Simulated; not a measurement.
# ScGaNi2, r2SCAN: a self-consistent calculation at fixed positions

Program: an electronic-structure code (development build), plane waves with its own PAW datasets. The cell matches entry 1523490 of the Crystallography Open Database, at 0.980 times its volume per atom.

## Input

Lengths are in Å, energies in eV and positions fractional. Keys for the starting density, mixing and convergence are left out.

```yaml
crystal:
  lattice:
    - [0.0, 2.992073, 2.992073]
    - [2.992073, 0.0, 2.992073]
    - [2.992073, 2.992073, 0.0]
  atoms:
    - { symbol: Sc, position: [0.5, 0.5, 0.5] }
    - { symbol: Ga, position: [0.0, 0.0, 0.0] }
    - { symbol: Ni, position: [0.25, 0.25, 0.25] }
    - { symbol: Ni, position: [0.75, 0.75, 0.75] }
kpoints:
  mp_grid: { grid: [5, 5, 5], shift: [0.0, 0.0, 0.0] }
magnetization:
  spin_polarized: false
scf:
  occupations: { method: fermi_dirac, width: 0.0618 }
  lower_state_search: "off"
hamiltonian:
  pseudopotentials: { kind: paw }
  xc: r2scan
basis:
  ecutwfc: 500
```

## Result

- Free energy: -17623.6940 eV per cell, -4405.9235 eV per atom (its zero depends on the PAW datasets)
- Energy extrapolated to zero smearing: -17623.6700 eV per cell
- Valence electrons: 60
- k-points at the start of the run: 10
- Spin: not polarised

Electrons near each atom are the smooth valence density's integral over a sphere (radii in Å: Sc 1.40, Ga 1.40, Ni 1.38). The spheres may overlap, only waves up to 11 Å⁻¹ are summed, and the values aren't ionic charges.

| Atom | Electrons |
|---|---|
| Sc 1 | 9.92 |
| Ga 2 | 12.46 |
| Ni 3 | 17.87 |
| Ni 4 | 17.87 |

Long-wave Fourier components of the smooth valence density, as its integral over the cell times exp(-iG·r), in electrons:

| h k l | d, Å | Re | Im |
|---|---|---|---|
| 0 0 1 | 3.455 | 2.71 | 0.00 |
| 0 1 0 | 3.455 | 2.71 | 0.00 |
| 1 0 0 | 3.455 | 2.71 | 0.00 |
| 1 1 1 | 3.455 | 2.71 | 0.00 |
| 0 1 1 | 2.992 | -11.9 | 0.00 |
| 1 0 1 | 2.992 | -11.9 | 0.00 |
| 1 1 0 | 2.992 | -11.9 | 0.00 |
| 0 1 -1 | 2.116 | 33.5 | 0.00 |
| 1 0 -1 | 2.116 | 33.5 | 0.00 |
| 1 1 2 | 2.116 | 33.5 | 0.00 |
| 1 2 1 | 2.116 | 33.5 | 0.00 |
| 1 -1 0 | 2.116 | 33.5 | 0.00 |
| 2 1 1 | 2.116 | 33.5 | 0.00 |
| 0 1 2 | 1.804 | 2.88 | 0.00 |

This state isn't known to be the ground state.
